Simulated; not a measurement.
# K4Ag2S8Nb2, a composed functional: a self-consistent calculation at fixed positions

Program: an electronic-structure code (development build), plane waves with its own PAW datasets. The cell is a slab in vacuum. It was generated, and needn't be a real material.

## Input

Lengths are in Å, energies in eV and positions fractional. Keys for the starting density, mixing and convergence are left out.

```yaml
crystal:
  lattice:
    - [5.811379, 0.0, 0.0]
    - [-3.041267, 11.677231, 0.0]
    - [0.0, 0.0, 23.24214314]
  atoms:
    - { symbol: K, position: [0.427504, 0.111355, 0.42864841] }
    - { symbol: K, position: [0.089846, 0.391522, 0.43292342] }
    - { symbol: K, position: [0.065827, 0.879173, 0.57539073] }
    - { symbol: K, position: [0.441223, 0.596709, 0.56740448] }
    - { symbol: Ag, position: [0.731249, 0.752781, 0.43504391] }
    - { symbol: Ag, position: [0.763963, 0.24289, 0.57230202] }
    - { symbol: S, position: [0.994665, 0.133291, 0.50831608] }
    - { symbol: S, position: [0.415054, 0.111795, 0.62769464] }
    - { symbol: S, position: [0.066129, 0.352472, 0.63428502] }
    - { symbol: S, position: [0.525543, 0.354815, 0.51707413] }
    - { symbol: S, position: [0.51618, 0.86232, 0.49429548] }
    - { symbol: S, position: [0.093109, 0.879369, 0.36571498] }
    - { symbol: S, position: [0.424302, 0.637597, 0.36888412] }
    - { symbol: S, position: [0.991757, 0.623793, 0.47982015] }
    - { symbol: Nb, position: [0.235825, 0.739054, 0.42133573] }
    - { symbol: Nb, position: [0.246221, 0.235326, 0.58004854] }
kpoints:
  mp_grid: { grid: [3, 2, 1], shift: [0.5, 0.0, 0.0] }
magnetization:
  spin_polarized: false
scf:
  occupations: { method: fermi_dirac }
  lower_state_search: "off"
hamiltonian:
  pseudopotentials: { kind: paw }
  xc: { exchange: r2scan, correlation: pbesol }
efield:
  axis: 3
  dipole_correction: true
basis:
  ecutwfc: 500
```

## Result

- Free energy: -37834.1579 eV per cell, -2364.6349 eV per atom (its zero depends on the PAW datasets)
- Energy extrapolated to zero smearing: -37834.1579 eV per cell
- Valence electrons: 148
- k-points at the start of the run: 4
- Spin: not polarised

Electrons near each atom are the smooth valence density's integral over a sphere (radii in Å: K 1.40, Ag 1.40, S 1.32, Nb 1.40). The spheres may overlap, only waves up to 11 Å⁻¹ are summed, and the values aren't ionic charges.

| Atom | Electrons |
|---|---|
| K 1 | 7.80 |
| K 2 | 7.80 |
| K 3 | 7.80 |
| K 4 | 7.80 |
| Ag 5 | 18.11 |
| Ag 6 | 18.19 |
| S 7 | 5.39 |
| S 8 | 5.41 |
| S 9 | 5.41 |
| S 10 | 5.40 |
| S 11 | 5.32 |
| S 12 | 5.25 |
| S 13 | 5.48 |
| S 14 | 5.52 |
| Nb 15 | 11.52 |
| Nb 16 | 11.46 |

Long-wave Fourier components of the smooth valence density, as its integral over the cell times exp(-iG·r), in electrons:

| h k l | d, Å | Re | Im |
|---|---|---|---|
| 0 0 1 | 23.242 | -128 | 0.98 |
| 0 1 0 | 11.677 | 2.02 | -0.49 |
| 0 0 2 | 11.621 | 79.4 | -1.47 |
| 0 1 1 | 10.434 | 30.5 | 1.55 |
| 0 1 -1 | 10.434 | -33.2 | -1.15 |
| 0 1 2 | 8.237 | -50.1 | -1.90 |
| 0 1 -2 | 8.237 | 49.6 | 3.05 |
| 0 0 3 | 7.747 | -23.3 | 1.06 |
| 0 1 3 | 6.456 | 50.6 | 1.43 |
| 0 1 -3 | 6.456 | -47.1 | -4.58 |
| 0 2 0 | 5.839 | -51.8 | -3.97 |
| 0 0 4 | 5.811 | -19.5 | 0.42 |
| 0 2 1 | 5.663 | 45.8 | 2.86 |
| 0 2 -1 | 5.663 | 46.2 | 4.62 |

This state isn't known to be the ground state.
